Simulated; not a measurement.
# Pt4Er2Sn2, PBE: a self-consistent calculation at fixed positions

Program: an electronic-structure code (development build), plane waves with its own PAW datasets. The cell is disordered. It was generated, and needn't be a real material.

## Input

Lengths are in Å, energies in eV and positions fractional. Keys for the starting density, mixing and convergence are left out.

```yaml
crystal:
  lattice:
    - [4.562923, 0.24406, -1.005651]
    - [0.333483, 4.846844, 0.321148]
    - [-0.178332, 1.027179, 7.215734]
  atoms:
    - { symbol: Pt, position: [0.052749, 0.098795, 0.644198] }
    - { symbol: Pt, position: [0.38856, 0.832101, 0.033844] }
    - { symbol: Pt, position: [0.971576, 0.6385, 0.542123] }
    - { symbol: Pt, position: [0.424436, 0.877181, 0.489705] }
    - { symbol: Er, position: [0.6781, 0.284324, 0.26189] }
    - { symbol: Er, position: [0.061615, 0.391505, 0.949817] }
    - { symbol: Sn, position: [0.597614, 0.116969, 0.776688] }
    - { symbol: Sn, position: [0.947641, 0.782443, 0.180697] }
kpoints:
  mp_grid: { grid: [4, 4, 3], shift: [0.5, 0.5, 0.5] }
magnetization:
  spin_polarized: false
scf:
  occupations: { method: fermi_dirac }
  lower_state_search: "off"
hamiltonian:
  pseudopotentials: { kind: paw }
  xc: pbe
basis:
  ecutwfc: 420
```

## Result

- Free energy: -86313.9588 eV per cell, -10789.2449 eV per atom (its zero depends on the PAW datasets)
- Energy extrapolated to zero smearing: -86313.3940 eV per cell
- Valence electrons: 144
- k-points at the start of the run: 24
- Spin: not polarised

Electrons near each atom are the smooth valence density's integral over a sphere (radii in Å: Pt 1.40, Er 1.40, Sn 1.40). The spheres may overlap, only waves up to 11 Å⁻¹ are summed, and the values aren't ionic charges.

| Atom | Electrons |
|---|---|
| Pt 1 | 17.41 |
| Pt 2 | 17.29 |
| Pt 3 | 17.27 |
| Pt 4 | 17.12 |
| Er 5 | 20.21 |
| Er 6 | 20.26 |
| Sn 7 | 12.64 |
| Sn 8 | 12.74 |

Long-wave Fourier components of the smooth valence density, as its integral over the cell times exp(-iG·r), in electrons:

| h k l | d, Å | Re | Im |
|---|---|---|---|
| 0 0 1 | 6.897 | -1.28 | -0.19 |
| 0 1 0 | 4.706 | 12.4 | -0.29 |
| 1 0 0 | 4.497 | 14.1 | 1.12 |
| 0 1 1 | 4.399 | -2.64 | 0.57 |
| 1 0 -1 | 4.308 | -16.2 | -19.4 |
| 1 1 0 | 3.544 | -7.02 | -9.00 |
| 0 1 -1 | 3.521 | -18.9 | -16.9 |
| 0 0 2 | 3.449 | 13.5 | -13.7 |
| 1 0 1 | 3.389 | 13.9 | 4.67 |
| 1 1 -1 | 3.186 | -12.1 | 16.3 |
| 1 -1 -1 | 3.170 | 11.6 | 10.7 |
| 0 1 2 | 3.159 | 8.50 | 19.7 |
| 1 0 -2 | 3.157 | 11.3 | -18.6 |
| 1 1 1 | 3.120 | 1.31 | -17.9 |

This state isn't known to be the ground state.
